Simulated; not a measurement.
# Pt6Pb2, PBE: a self-consistent calculation at fixed positions

Program: an electronic-structure code (development build), plane waves with its own PAW datasets. The cell is strained, with displaced atoms. It was generated, and needn't be a real material.

## Input

Lengths are in Å, energies in eV and positions fractional. Keys for the starting density, mixing and convergence are left out.

```yaml
crystal:
  lattice:
    - [4.089832, -0.105688, -4.163558]
    - [-0.06624, 3.997445, 0.039448]
    - [3.971619, -0.026792, 4.045345]
  atoms:
    - { symbol: Pt, position: [0.251487, 0.531347, 0.733029] }
    - { symbol: Pt, position: [0.750379, 0.470271, 0.272901] }
    - { symbol: Pt, position: [0.002949, 0.982882, 0.499253] }
    - { symbol: Pt, position: [0.498365, 0.981595, 0.001018] }
    - { symbol: Pt, position: [0.254356, 0.522025, 0.256472] }
    - { symbol: Pt, position: [0.735182, 0.495071, 0.737163] }
    - { symbol: Pb, position: [0.998904, 0.97435, 0.003878] }
    - { symbol: Pb, position: [0.50119, 0.031351, 0.506508] }
kpoints:
  mp_grid: { grid: [3, 5, 3], shift: [0.0, 0.5, 0.5] }
magnetization:
  spin_polarized: false
scf:
  occupations: { method: fermi_dirac }
  lower_state_search: "off"
hamiltonian:
  pseudopotentials: { kind: paw }
  xc: pbe
basis:
  ecutwfc: 420
```

## Result

- Free energy: -98950.4170 eV per cell, -12368.8021 eV per atom (its zero depends on the PAW datasets)
- Energy extrapolated to zero smearing: -98950.3741 eV per cell
- Valence electrons: 136
- k-points at the start of the run: 23
- Spin: not polarised

Electrons near each atom are the smooth valence density's integral over a sphere (radii in Å: Pt 1.40, Pb 1.40). The spheres may overlap, only waves up to 11 Å⁻¹ are summed, and the values aren't ionic charges.

| Atom | Electrons |
|---|---|
| Pt 1 | 17.11 |
| Pt 2 | 17.11 |
| Pt 3 | 17.10 |
| Pt 4 | 17.05 |
| Pt 5 | 17.09 |
| Pt 6 | 17.13 |
| Pb 7 | 12.19 |
| Pb 8 | 12.35 |

Long-wave Fourier components of the smooth valence density, as its integral over the cell times exp(-iG·r), in electrons:

| h k l | d, Å | Re | Im |
|---|---|---|---|
| 1 0 0 | 5.832 | -2.00 | -0.34 |
| 0 0 1 | 5.668 | -5.73 | 0.05 |
| 1 0 -1 | 4.103 | -7.64 | 0.72 |
| 1 0 1 | 4.028 | -7.80 | -2.57 |
| 0 1 0 | 3.995 | -7.64 | 4.21 |
| 1 -1 0 | 3.354 | -5.06 | -3.12 |
| 0 1 -1 | 3.281 | 6.71 | 3.12 |
| 0 1 1 | 3.250 | 1.99 | 2.88 |
| 1 1 0 | 3.241 | 8.01 | 2.42 |
| 2 0 0 | 2.916 | -6.50 | -1.33 |
| 1 -1 -1 | 2.889 | -6.67 | 2.11 |
| 1 -1 1 | 2.884 | -5.77 | 4.85 |
| 1 1 -1 | 2.836 | -7.61 | -1.03 |
| 0 0 2 | 2.834 | -5.75 | -1.03 |

This state isn't known to be the ground state.
